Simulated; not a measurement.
# Pd5Br2Al, LDA: a self-consistent calculation at fixed positions

Program: an electronic-structure code (development build), plane waves with its own PAW datasets. The cell is a known structure type with other elements put in, then strained and with its atoms displaced. It was generated, and needn't be a real material.

## Input

Lengths are in Å, energies in eV and positions fractional. Keys for the starting density, mixing and convergence are left out.

```yaml
crystal:
  lattice:
    - [0.006695, 3.894644, 0.002623]
    - [3.887149, 0.006695, 0.026273]
    - [1.883513, 1.944339, -9.34764]
  atoms:
    - { symbol: Pd, position: [0.03984, 0.974992, 0.014285] }
    - { symbol: Br, position: [0.204362, 0.215225, 0.638894] }
    - { symbol: Br, position: [0.821029, 0.838026, 0.347191] }
    - { symbol: Pd, position: [0.576326, 0.080214, 0.830619] }
    - { symbol: Pd, position: [0.153836, 0.61738, 0.798706] }
    - { symbol: Pd, position: [0.410601, 0.956264, 0.191366] }
    - { symbol: Pd, position: [0.858216, 0.407182, 0.196223] }
    - { symbol: Al, position: [0.445496, 0.514477, 0.013301] }
kpoints:
  mp_grid: { grid: [5, 5, 2], shift: [0.0, 0.0, 0.5] }
magnetization:
  spin_polarized: false
scf:
  occupations: { method: gaussian, width: 0.0806 }
  lower_state_search: "off"
hamiltonian:
  pseudopotentials: { kind: paw }
  xc: lda
basis:
  ecutwfc: 420
```

## Result

- Free energy: -40125.3198 eV per cell, -5015.6650 eV per atom (its zero depends on the PAW datasets)
- Energy extrapolated to zero smearing: -40125.3144 eV per cell
- Valence electrons: 107
- k-points at the start of the run: 25
- Spin: not polarised

Electrons near each atom are the smooth valence density's integral over a sphere (radii in Å: Pd 1.40, Br 1.40, Al 1.40). The spheres may overlap, only waves up to 11 Å⁻¹ are summed, and the values aren't ionic charges.

| Atom | Electrons |
|---|---|
| Pd 1 | 17.77 |
| Br 2 | 6.23 |
| Br 3 | 6.42 |
| Pd 4 | 17.56 |
| Pd 5 | 17.54 |
| Pd 6 | 17.78 |
| Pd 7 | 17.75 |
| Al 8 | 2.59 |

Long-wave Fourier components of the smooth valence density, as its integral over the cell times exp(-iG·r), in electrons:

| h k l | d, Å | Re | Im |
|---|---|---|---|
| 0 0 1 | 9.361 | 37.2 | -2.88 |
| 0 0 2 | 4.681 | -28.9 | -1.29 |
| 0 1 0 | 3.816 | 18.8 | 0.50 |
| 1 0 0 | 3.814 | 7.61 | -5.59 |
| 1 0 1 | 3.812 | 19.4 | -4.95 |
| 0 1 1 | 3.796 | 13.5 | -1.62 |
| 0 1 -1 | 3.320 | 14.7 | 3.60 |
| 1 0 -1 | 3.306 | -6.72 | -0.59 |
| 1 0 2 | 3.302 | 8.54 | -5.84 |
| 0 1 2 | 3.280 | 4.65 | 2.01 |
| 0 0 3 | 3.120 | -24.9 | 1.25 |
| 1 1 1 | 2.756 | -25.7 | 2.18 |
| 1 -1 0 | 2.747 | -27.1 | -7.87 |
| 0 1 -2 | 2.715 | 15.8 | -0.17 |

This state isn't known to be the ground state.
